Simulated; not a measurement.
# S4GeHgCu2, r2SCAN: a self-consistent calculation at fixed positions

Program: an electronic-structure code (development build), plane waves with its own PAW datasets. The cell is strained, with displaced atoms. It was generated, and needn't be a real material.

## Input

Lengths are in Å, energies in eV and positions fractional. Keys for the starting density, mixing and convergence are left out.

```yaml
crystal:
  lattice:
    - [-0.042784, 5.438894, -0.044531]
    - [5.380098, -0.042784, 0.059373]
    - [2.611623, 2.740831, -5.170067]
  atoms:
    - { symbol: S, position: [0.377487, 0.401901, 0.73987] }
    - { symbol: S, position: [0.62323, 0.12596, 0.258154] }
    - { symbol: S, position: [0.84821, 0.858895, 0.742607] }
    - { symbol: S, position: [0.145537, 0.612199, 0.248391] }
    - { symbol: Ge, position: [0.530753, 0.532539, 0.977203] }
    - { symbol: Hg, position: [0.985569, 0.047705, 0.006818] }
    - { symbol: Cu, position: [0.794009, 0.256432, 0.495268] }
    - { symbol: Cu, position: [0.260429, 0.744862, 0.507248] }
kpoints:
  mp_grid: { grid: [4, 4, 4], shift: [0.5, 0.0, 0.5] }
magnetization:
  spin_polarized: false
scf:
  occupations: { method: fermi_dirac }
  lower_state_search: "off"
hamiltonian:
  pseudopotentials: { kind: paw }
  xc: r2scan
basis:
  ecutwfc: 500
```

## Result

- Free energy: -35017.5003 eV per cell, -4377.1875 eV per atom (its zero depends on the PAW datasets)
- Energy extrapolated to zero smearing: -35017.4999 eV per cell
- Valence electrons: 96
- k-points at the start of the run: 32
- Spin: not polarised

Electrons near each atom are the smooth valence density's integral over a sphere (radii in Å: S 1.32, Ge 1.40, Hg 1.40, Cu 1.40). The spheres may overlap, only waves up to 11 Å⁻¹ are summed, and the values aren't ionic charges.

| Atom | Electrons |
|---|---|
| S 1 | 5.61 |
| S 2 | 5.72 |
| S 3 | 5.76 |
| S 4 | 5.51 |
| Ge 5 | 13.47 |
| Hg 6 | 19.00 |
| Cu 7 | 18.81 |
| Cu 8 | 18.85 |

Long-wave Fourier components of the smooth valence density, as the integral over the cell of the density times exp(-iG·r), in electrons:

| h k l | d, Å | Re | Im |
|---|---|---|---|
| 0 0 1 | 5.176 | -6.48 | 1.21 |
| 1 0 1 | 4.846 | 1.72 | 1.43 |
| 0 1 0 | 4.816 | 1.83 | -1.84 |
| 1 0 0 | 4.782 | 7.20 | 3.20 |
| 0 1 1 | 4.731 | 2.41 | -5.07 |
| 1 -1 0 | 3.854 | -7.13 | 12.6 |
| 1 1 1 | 3.795 | -6.53 | -1.56 |
| 1 -1 1 | 3.132 | 50.8 | 11.9 |
| 1 1 0 | 3.066 | 49.9 | -0.72 |
| 1 1 2 | 3.054 | 51.0 | -20.9 |
| 1 -1 -1 | 3.052 | 49.8 | -11.3 |
| 1 0 2 | 2.935 | 4.06 | -1.18 |
| 0 1 -1 | 2.934 | 5.82 | 0.57 |
| 1 0 -1 | 2.893 | -0.12 | 5.40 |

This state isn't known to be the ground state.
